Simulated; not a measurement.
# W2, PBE: a self-consistent calculation at fixed positions

Program: an electronic-structure code (development build), plane waves with its own PAW datasets. The cell matches entry 9006490 of the Crystallography Open Database, at 1.007 times its volume per atom.

## Input

Lengths are in Å, energies in eV and positions fractional. Keys for the starting density, mixing and convergence are left out.

```yaml
crystal:
  lattice:
    - [0.0, 0.0, 3.18484792]
    - [3.18484792, 0.0, 0.0]
    - [0.0, 3.18484792, 0.0]
  atoms:
    - { symbol: W, position: [0.0, 0.0, 0.0], spin: 1, spin_axis: [0.42533, -0.50988, 0.74774] }
    - { symbol: W, position: [0.5, 0.5, 0.5], spin: 1, spin_axis: [-0.67349, 0.50538, 0.53944] }
kpoints:
  mp_grid: { grid: [6, 6, 6], shift: [0.5, 0.5, 0.5] }
magnetization:
  noncollinear: true
  spin_orbit: false
scf:
  occupations: { method: gaussian, width: 0.1048 }
hamiltonian:
  pseudopotentials: { kind: paw }
  xc: pbe
basis:
  ecutwfc: 420
```

## Result

- Free energy: -20769.6459 eV per cell, -10384.8229 eV per atom (its zero depends on the PAW datasets)
- Energy extrapolated to zero smearing: -20769.6458 eV per cell
- Valence electrons: 28
- k-points at the start of the run: 10
- Spin: spinor wavefunctions, with every site's spin moment under 0.01 μB

Electrons near each atom are the smooth valence density's integral over a sphere (radii in Å: W 1.40). The spheres may overlap, only waves up to 11 Å⁻¹ are summed, and the values aren't ionic charges.

| Atom | Electrons |
|---|---|
| W 1 | 12.62 |
| W 2 | 12.62 |

Long-wave Fourier components of the smooth valence density, as its integral over the cell times exp(-iG·r), in electrons:

| h k l | d, Å | Re | Im |
|---|---|---|---|
| 0 1 1 | 2.252 | 9.65 | 0.00 |
| 0 1 -1 | 2.252 | 9.65 | 0.00 |
| 1 0 1 | 2.252 | 9.65 | 0.00 |
| 1 0 -1 | 2.252 | 9.65 | 0.00 |
| 1 1 0 | 2.252 | 9.65 | 0.00 |
| 1 -1 0 | 2.252 | 9.65 | 0.00 |
| 0 0 2 | 1.592 | 4.36 | 0.00 |
| 0 2 0 | 1.592 | 4.36 | 0.00 |
| 2 0 0 | 1.592 | 4.36 | 0.00 |
| 1 1 2 | 1.300 | 2.08 | 0.00 |
| 1 1 -2 | 1.300 | 2.08 | 0.00 |
| 1 2 1 | 1.300 | 2.08 | 0.00 |
| 1 2 -1 | 1.300 | 2.08 | 0.00 |
| 1 -2 1 | 1.300 | 2.08 | 0.00 |

This state isn't known to be the ground state.
